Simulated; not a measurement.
# Sc4Pt6Si4, PBE: a self-consistent calculation at fixed positions

Program: an electronic-structure code (development build), plane waves with its own PAW datasets. The cell is strained, with displaced atoms. It was generated, and needn't be a real material.

## Input

Lengths are in Å, energies in eV and positions fractional. Keys for the starting density, mixing and convergence are left out.

```yaml
crystal:
  lattice:
    - [6.297951, -0.04052, 0.038792]
    - [-0.055401, 8.785139, -0.010634]
    - [0.024639, -0.00494, 4.061192]
  atoms:
    - { symbol: Sc, position: [0.356687, 0.186031, 0.989764] }
    - { symbol: Sc, position: [0.591812, 0.830391, 0.991025] }
    - { symbol: Sc, position: [0.874941, 0.324283, 0.01772] }
    - { symbol: Sc, position: [0.112669, 0.674573, 0.021398] }
    - { symbol: Pt, position: [0.176916, 0.408342, 0.495222] }
    - { symbol: Pt, position: [0.832444, 0.585486, 0.523299] }
    - { symbol: Pt, position: [0.677997, 0.078143, 0.504612] }
    - { symbol: Pt, position: [0.311315, 0.913313, 0.501586] }
    - { symbol: Pt, position: [0.997007, 0.997846, 0.978962] }
    - { symbol: Pt, position: [0.488385, 0.500063, 0.98828] }
    - { symbol: Si, position: [0.074659, 0.164809, 0.531392] }
    - { symbol: Si, position: [0.904852, 0.870462, 0.485517] }
    - { symbol: Si, position: [0.591103, 0.353047, 0.544083] }
    - { symbol: Si, position: [0.420741, 0.653149, 0.510718] }
kpoints:
  mp_grid: { grid: [3, 2, 5], shift: [0.5, 0.0, 0.0] }
magnetization:
  spin_polarized: false
scf:
  occupations: { method: fermi_dirac }
  lower_state_search: "off"
hamiltonian:
  pseudopotentials: { kind: paw }
  xc: pbe
basis:
  ecutwfc: 420
```

## Result

- Free energy: -86239.7037 eV per cell, -6159.9788 eV per atom (its zero depends on the PAW datasets)
- Energy extrapolated to zero smearing: -86239.6500 eV per cell
- Valence electrons: 168
- k-points at the start of the run: 16
- Spin: not polarised

Electrons near each atom are the smooth valence density's integral over a sphere (radii in Å: Sc 1.40, Pt 1.40, Si 1.40). The spheres may overlap, only waves up to 11 Å⁻¹ are summed, and the values aren't ionic charges.

| Atom | Electrons |
|---|---|
| Sc 1 | 9.66 |
| Sc 2 | 9.65 |
| Sc 3 | 9.67 |
| Sc 4 | 9.62 |
| Pt 5 | 17.25 |
| Pt 6 | 17.11 |
| Pt 7 | 17.19 |
| Pt 8 | 17.16 |
| Pt 9 | 17.33 |
| Pt 10 | 17.29 |
| Si 11 | 4.07 |
| Si 12 | 4.04 |
| Si 13 | 3.87 |
| Si 14 | 3.85 |

Long-wave Fourier components of the smooth valence density, as its integral over the cell times exp(-iG·r), in electrons:

| h k l | d, Å | Re | Im |
|---|---|---|---|
| 0 1 0 | 8.785 | 0.43 | -0.41 |
| 1 0 0 | 6.297 | 2.11 | -2.92 |
| 1 -1 0 | 5.149 | 1.27 | 2.19 |
| 1 1 0 | 5.088 | 0.71 | 0.10 |
| 0 2 0 | 4.392 | 32.5 | 2.93 |
| 0 0 1 | 4.061 | -3.67 | 4.81 |
| 0 1 -1 | 3.689 | -0.80 | -1.04 |
| 0 1 1 | 3.683 | -1.12 | 0.62 |
| 1 -2 0 | 3.624 | -20.9 | 4.65 |
| 1 2 0 | 3.581 | 21.1 | 0.94 |
| 1 0 1 | 3.432 | -3.47 | -2.36 |
| 1 0 -1 | 3.394 | 0.36 | -0.43 |
| 1 -1 1 | 3.206 | 30.5 | 4.84 |
| 1 1 1 | 3.187 | 30.3 | 0.19 |

This state isn't known to be the ground state.
